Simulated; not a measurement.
# SiCs2I6, PBE: a self-consistent calculation at fixed positions

Program: an electronic-structure code (development build), plane waves with its own PAW datasets. The cell is a known structure type with other elements put in, then strained and with its atoms displaced. It was generated, and needn't be a real material.

## Input

Lengths are in Å, energies in eV and positions fractional. Keys for the starting density, mixing and convergence are left out.

```yaml
crystal:
  lattice:
    - [-0.00416, 5.672337, 5.696853]
    - [5.753113, -0.041232, 5.733925]
    - [5.734854, 5.69115, -0.022972]
  atoms:
    - { symbol: Si, position: [0.991335, 0.004834, 0.007412] }
    - { symbol: Cs, position: [0.239206, 0.264856, 0.250006] }
    - { symbol: Cs, position: [0.745832, 0.755644, 0.753334] }
    - { symbol: I, position: [0.757592, 0.243051, 0.238193] }
    - { symbol: I, position: [0.238175, 0.758945, 0.249074] }
    - { symbol: I, position: [0.244987, 0.748752, 0.749625] }
    - { symbol: I, position: [0.755482, 0.241585, 0.747419] }
    - { symbol: I, position: [0.240497, 0.251664, 0.752046] }
    - { symbol: I, position: [0.755272, 0.757551, 0.243352] }
kpoints:
  mp_grid: { grid: [3, 3, 3], shift: [0.5, 0.0, 0.5] }
magnetization:
  spin_polarized: false
scf:
  occupations: { method: fermi_dirac }
  lower_state_search: "off"
hamiltonian:
  pseudopotentials: { kind: paw }
  xc: pbe
basis:
  ecutwfc: 420
```

## Result

- Free energy: -57061.8891 eV per cell, -6340.2099 eV per atom (its zero depends on the PAW datasets)
- Energy extrapolated to zero smearing: -57061.8506 eV per cell
- Valence electrons: 124
- k-points at the start of the run: 14
- Spin: not polarised

Electrons near each atom are the smooth valence density's integral over a sphere (radii in Å: Si 1.40, Cs 1.40, I 1.40). The spheres may overlap, only waves up to 11 Å⁻¹ are summed, and the values aren't ionic charges.

| Atom | Electrons |
|---|---|
| Si 1 | 2.90 |
| Cs 2 | 6.68 |
| Cs 3 | 6.68 |
| I 4 | 15.08 |
| I 5 | 15.07 |
| I 6 | 15.05 |
| I 7 | 15.06 |
| I 8 | 15.06 |
| I 9 | 15.07 |

Long-wave Fourier components of the smooth valence density, as its integral over the cell times exp(-iG·r), in electrons:

| h k l | d, Å | Re | Im |
|---|---|---|---|
| 0 1 0 | 6.648 | 5.33 | -0.04 |
| 0 0 1 | 6.620 | 4.86 | -0.02 |
| 1 0 0 | 6.591 | 7.48 | 0.17 |
| 1 1 1 | 6.584 | 4.33 | 0.00 |
| 0 1 1 | 5.746 | 18.9 | -1.26 |
| 1 1 0 | 5.727 | 18.9 | 1.78 |
| 1 0 1 | 5.702 | 18.9 | 0.33 |
| 0 1 -1 | 4.062 | -13.9 | 0.62 |
| 1 2 1 | 4.061 | -13.9 | -1.58 |
| 1 -1 0 | 4.055 | -13.8 | 2.57 |
| 1 0 -1 | 4.051 | -13.9 | 2.14 |
| 1 1 2 | 4.040 | -13.8 | -3.53 |
| 2 1 1 | 4.020 | -13.8 | -0.11 |
| 0 2 1 | 3.471 | 2.91 | -0.34 |

This state isn't known to be the ground state.
